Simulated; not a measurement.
# Bi2Cd2, r2SCAN: a self-consistent calculation at fixed positions

Program: an electronic-structure code (development build), plane waves with its own PAW datasets. The cell is a known structure type with other elements put in, at an estimated volume. It was generated, and needn't be a real material.

## Input

Lengths are in Å, energies in eV and positions fractional. Keys for the starting density, mixing and convergence are left out.

```yaml
crystal:
  lattice:
    - [2.418661, 4.189242, 0.0]
    - [-2.418661, 4.189242, 0.0]
    - [0.0, 0.0, 7.798279]
  atoms:
    - { symbol: Bi, position: [0.3333, 0.3334, 0.382] }
    - { symbol: Bi, position: [0.6666, 0.6667, 0.882] }
    - { symbol: Cd, position: [0.3333, 0.3334, 0.0] }
    - { symbol: Cd, position: [0.6666, 0.6667, 0.5] }
kpoints:
  mp_grid: { grid: [4, 4, 3], shift: [0.0, 0.0, 0.0] }
magnetization:
  spin_polarized: false
scf:
  occupations: { method: fermi_dirac }
  lower_state_search: "off"
hamiltonian:
  pseudopotentials: { kind: paw }
  xc: r2scan
basis:
  ecutwfc: 500
```

## Result

- Free energy: -41357.4737 eV per cell, -10339.3684 eV per atom (its zero depends on the PAW datasets)
- Energy extrapolated to zero smearing: -41357.4083 eV per cell
- Valence electrons: 70
- k-points at the start of the run: 14
- Spin: not polarised

Electrons near each atom are the smooth valence density's integral over a sphere (radii in Å: Bi 1.40, Cd 1.40). The spheres may overlap, only waves up to 11 Å⁻¹ are summed, and the values aren't ionic charges.

| Atom | Electrons |
|---|---|
| Bi 1 | 12.83 |
| Bi 2 | 12.83 |
| Cd 3 | 18.68 |
| Cd 4 | 18.68 |

Long-wave Fourier components of the smooth valence density, as its integral over the cell times exp(-iG·r), in electrons:

| h k l | d, Å | Re | Im |
|---|---|---|---|
| 0 1 0 | 4.189 | -26.5 | 0.01 |
| 1 0 0 | 4.189 | -26.5 | -0.01 |
| 1 1 0 | 4.189 | -26.5 | 0.00 |
| 0 0 2 | 3.899 | 32.8 | 19.8 |
| 0 1 1 | 3.690 | -11.2 | -14.0 |
| 0 1 -1 | 3.690 | 11.2 | -14.0 |
| 1 0 1 | 3.690 | -11.2 | -14.0 |
| 1 0 -1 | 3.690 | 11.2 | -14.0 |
| 1 1 1 | 3.690 | 11.2 | 14.0 |
| 1 1 -1 | 3.690 | -11.2 | 14.0 |
| 0 1 2 | 2.854 | -13.6 | -7.41 |
| 0 1 -2 | 2.854 | -13.6 | 7.42 |
| 1 0 2 | 2.854 | -13.6 | -7.42 |
| 1 0 -2 | 2.854 | -13.6 | 7.41 |

This state isn't known to be the ground state.
